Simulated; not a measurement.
# Rb2Br6W, PBE with spin-orbit coupling: a self-consistent calculation at fixed positions

Program: an electronic-structure code (development build), plane waves with its own PAW datasets. The cell is strained, with displaced atoms. It was generated, and needn't be a real material.

## Input

Lengths are in Å, energies in eV and positions fractional. Keys for the starting density, mixing and convergence are left out.

```yaml
crystal:
  lattice:
    - [-0.016134, 5.104028, 5.256374]
    - [5.313719, -0.021001, 5.26124]
    - [5.350519, 5.145694, -0.057801]
  atoms:
    - { symbol: Rb, position: [0.238166, 0.254582, 0.263479] }
    - { symbol: Rb, position: [0.741815, 0.729237, 0.769145] }
    - { symbol: Br, position: [0.758083, 0.246883, 0.236035] }
    - { symbol: Br, position: [0.227717, 0.777089, 0.231271] }
    - { symbol: Br, position: [0.265298, 0.76656, 0.74925] }
    - { symbol: Br, position: [0.753351, 0.256308, 0.756249] }
    - { symbol: Br, position: [0.240946, 0.247258, 0.751862] }
    - { symbol: Br, position: [0.766823, 0.754574, 0.242306] }
    - { symbol: W, position: [0.999875, 0.002515, 0.991673] }
kpoints:
  mp_grid: { grid: [3, 3, 3], shift: [0.5, 0.5, 0.5] }
magnetization:
  noncollinear: true
  spin_orbit: true
scf:
  occupations: { method: cold, width: 0.2259 }
hamiltonian:
  pseudopotentials: { kind: paw_fr }
  xc: pbe
basis:
  ecutwfc: 420
```

## Result

- Free energy: -33655.6033 eV per cell, -3739.5115 eV per atom (its zero depends on the PAW datasets)
- Energy extrapolated to zero smearing: -33655.5738 eV per cell
- Valence electrons: 74
- k-points at the start of the run: 14
- Spin: spinor wavefunctions, with every site's spin moment under 0.01 μB

Electrons near each atom are the smooth valence density's integral over a sphere (radii in Å: Rb 1.40, Br 1.40, W 1.40). The spheres may overlap, only waves up to 11 Å⁻¹ are summed, and the values aren't ionic charges.

| Atom | Electrons |
|---|---|
| Rb 1 | 7.44 |
| Rb 2 | 7.44 |
| Br 3 | 6.11 |
| Br 4 | 6.19 |
| Br 5 | 6.12 |
| Br 6 | 6.15 |
| Br 7 | 6.12 |
| Br 8 | 6.12 |
| W 9 | 12.33 |

Long-wave Fourier components of the smooth valence density, as its integral over the cell times exp(-iG·r), in electrons:

| h k l | d, Å | Re | Im |
|---|---|---|---|
| 0 0 1 | 6.117 | 13.6 | 0.65 |
| 0 1 0 | 6.062 | 12.2 | -0.39 |
| 1 0 0 | 6.051 | 13.3 | 0.08 |
| 1 1 1 | 6.028 | 15.6 | 0.29 |
| 0 1 1 | 5.340 | 8.33 | 0.49 |
| 1 1 0 | 5.287 | 8.28 | -3.07 |
| 1 0 1 | 5.135 | 8.34 | -0.26 |
| 1 0 -1 | 3.776 | 11.4 | 2.76 |
| 1 2 1 | 3.739 | 11.4 | 0.99 |
| 1 1 2 | 3.708 | 11.5 | -0.18 |
| 0 1 -1 | 3.706 | 11.3 | 1.62 |
| 1 -1 0 | 3.694 | 11.4 | -0.90 |
| 2 1 1 | 3.662 | 11.3 | -0.11 |
| 0 1 2 | 3.221 | 8.08 | 0.57 |

A later search on this cell and these settings reached a state 31 meV per atom lower, so the state above isn't the ground state.
